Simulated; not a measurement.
# Bi4Sn2CdS9, PBE: a self-consistent calculation at fixed positions

Program: an electronic-structure code (development build), plane waves with its own PAW datasets. The cell is a known structure type with other elements put in, then strained and with its atoms displaced. It was generated, and needn't be a real material.

## Input

Lengths are in Å, energies in eV and positions fractional. Keys for the starting density, mixing and convergence are left out.

```yaml
crystal:
  lattice:
    - [-0.046581, 3.98577, -0.021874]
    - [6.511238, -2.069278, 0.026658]
    - [2.525852, 0.051242, -14.791358]
  atoms:
    - { symbol: Bi, position: [0.756857, 0.499399, 0.869568] }
    - { symbol: Bi, position: [0.248402, 0.502219, 0.119496] }
    - { symbol: Bi, position: [0.368324, 0.698744, 0.569009] }
    - { symbol: Bi, position: [0.668513, 0.311079, 0.429107] }
    - { symbol: Sn, position: [0.048473, 0.095772, 0.686233] }
    - { symbol: Sn, position: [0.990901, 0.903985, 0.309133] }
    - { symbol: Cd, position: [0.005277, 0.99408, 0.992078] }
    - { symbol: S, position: [0.618734, 0.264347, 0.034529] }
    - { symbol: S, position: [0.368206, 0.738579, 0.960739] }
    - { symbol: S, position: [0.1193, 0.226585, 0.837071] }
    - { symbol: S, position: [0.874565, 0.777702, 0.156128] }
    - { symbol: S, position: [0.003615, 0.992344, 0.500356] }
    - { symbol: S, position: [0.698303, 0.393351, 0.611611] }
    - { symbol: S, position: [0.337714, 0.590914, 0.39114] }
    - { symbol: S, position: [0.399893, 0.823556, 0.722077] }
    - { symbol: S, position: [0.552648, 0.185312, 0.283464] }
kpoints:
  mp_grid: { grid: [5, 3, 2], shift: [0.5, 0.5, 0.0] }
magnetization:
  spin_polarized: false
scf:
  occupations: { method: fermi_dirac }
  lower_state_search: "off"
hamiltonian:
  pseudopotentials: { kind: paw }
  xc: pbe
basis:
  ecutwfc: 420
```

## Result

- Free energy: -78012.6636 eV per cell, -4875.7915 eV per atom (its zero depends on the PAW datasets)
- Energy extrapolated to zero smearing: -78012.6535 eV per cell
- Valence electrons: 162
- k-points at the start of the run: 16
- Spin: not polarised

Electrons near each atom are the smooth valence density's integral over a sphere (radii in Å: Bi 1.40, Sn 1.40, Cd 1.40, S 1.32). The spheres may overlap, only waves up to 11 Å⁻¹ are summed, and the values aren't ionic charges.

| Atom | Electrons |
|---|---|
| Bi 1 | 12.61 |
| Bi 2 | 12.63 |
| Bi 3 | 12.72 |
| Bi 4 | 12.78 |
| Sn 5 | 12.17 |
| Sn 6 | 12.18 |
| Cd 7 | 18.69 |
| S 8 | 5.27 |
| S 9 | 5.31 |
| S 10 | 5.35 |
| S 11 | 5.32 |
| S 12 | 5.29 |
| S 13 | 5.29 |
| S 14 | 5.32 |
| S 15 | 5.34 |
| S 16 | 5.42 |

Long-wave Fourier components of the smooth valence density, as its integral over the cell times exp(-iG·r), in electrons:

| h k l | d, Å | Re | Im |
|---|---|---|---|
| 0 0 1 | 14.797 | 4.12 | 1.81 |
| 0 0 2 | 7.398 | 19.7 | 1.85 |
| 0 1 0 | 6.396 | 5.84 | 0.78 |
| 0 1 1 | 6.263 | 4.71 | 1.85 |
| 0 1 -1 | 5.545 | -2.09 | 0.14 |
| 0 1 2 | 5.293 | 7.10 | 1.60 |
| 0 0 3 | 4.932 | 18.1 | 1.04 |
| 0 1 -2 | 4.484 | -11.5 | 0.69 |
| 0 1 3 | 4.263 | 23.3 | 4.10 |
| 1 -1 0 | 3.832 | 19.1 | -3.45 |
| 1 0 0 | 3.778 | 17.5 | -2.30 |
| 1 -1 -1 | 3.745 | 19.8 | -0.96 |
| 1 0 1 | 3.714 | 17.1 | -0.40 |
| 0 0 4 | 3.699 | -5.22 | 0.06 |

This state isn't known to be the ground state.
